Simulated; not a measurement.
# RbO8AuSe2, PBE: a self-consistent calculation at fixed positions

Program: an electronic-structure code (development build), plane waves with its own PAW datasets. The cell is disordered. It was generated, and needn't be a real material.

## Input

Lengths are in Å, energies in eV and positions fractional. Keys for the starting density, mixing and convergence are left out.

```yaml
crystal:
  lattice:
    - [6.187553, -0.217026, 0.897601]
    - [-0.012085, 5.375723, 0.428474]
    - [0.17161, -0.628769, 6.167564]
  atoms:
    - { symbol: Rb, position: [0.437918, 0.099725, 0.891287] }
    - { symbol: O, position: [0.109727, 0.463515, 0.149784] }
    - { symbol: O, position: [0.493475, 0.469731, 0.471094] }
    - { symbol: Au, position: [0.986488, 0.194042, 0.612348] }
    - { symbol: O, position: [0.364348, 0.03273, 0.399743] }
    - { symbol: O, position: [0.889558, 0.63556, 0.369323] }
    - { symbol: O, position: [0.688652, 0.651965, 0.654431] }
    - { symbol: O, position: [0.029722, 0.932497, 0.21908] }
    - { symbol: Se, position: [0.75792, 0.605944, 0.025044] }
    - { symbol: Se, position: [0.091011, 0.69657, 0.666831] }
    - { symbol: O, position: [0.893502, 0.137054, 0.018586] }
    - { symbol: O, position: [0.789808, 0.28749, 0.312827] }
kpoints:
  mp_grid: { grid: [3, 4, 3], shift: [0.0, 0.0, 0.0] }
magnetization:
  spin_polarized: false
scf:
  occupations: { method: fermi_dirac }
  lower_state_search: "off"
hamiltonian:
  pseudopotentials: { kind: paw }
  xc: pbe
basis:
  ecutwfc: 420
```

## Result

- Free energy: -31860.2271 eV per cell, -2655.0189 eV per atom (its zero depends on the PAW datasets)
- Energy extrapolated to zero smearing: -31859.9920 eV per cell
- Valence electrons: 108
- k-points at the start of the run: 19
- Spin: not polarised

Electrons near each atom are the smooth valence density's integral over a sphere (radii in Å: Rb 1.40, O 0.95, Au 1.40, Se 1.40). The spheres may overlap, only waves up to 11 Å⁻¹ are summed, and the values aren't ionic charges.

| Atom | Electrons |
|---|---|
| Rb 1 | 7.45 |
| O 2 | 5.20 |
| O 3 | 5.14 |
| Au 4 | 17.47 |
| O 5 | 5.18 |
| O 6 | 5.18 |
| O 7 | 5.25 |
| O 8 | 5.17 |
| Se 9 | 14.40 |
| Se 10 | 14.51 |
| O 11 | 5.22 |
| O 12 | 5.18 |

Long-wave Fourier components of the smooth valence density, as its integral over the cell times exp(-iG·r), in electrons:

| h k l | d, Å | Re | Im |
|---|---|---|---|
| 1 0 0 | 6.160 | 31.0 | 13.6 |
| 0 0 1 | 6.107 | -9.40 | 5.90 |
| 0 1 0 | 5.390 | -9.01 | 0.39 |
| 1 0 1 | 4.769 | -1.29 | 15.7 |
| 1 -1 0 | 4.101 | 1.62 | -13.9 |
| 0 1 -1 | 4.078 | 1.96 | 2.00 |
| 1 1 0 | 4.013 | -1.82 | -14.0 |
| 0 1 1 | 4.006 | -5.00 | 6.21 |
| 1 0 -1 | 4.004 | -12.3 | 6.69 |
| 1 -1 1 | 3.628 | -2.49 | -6.13 |
| 1 1 1 | 3.518 | -13.6 | 1.33 |
| 1 -1 -1 | 3.218 | 6.92 | -3.11 |
| 1 1 -1 | 3.211 | -10.3 | -1.50 |
| 2 0 0 | 3.080 | 12.0 | 2.44 |

This state isn't known to be the ground state.
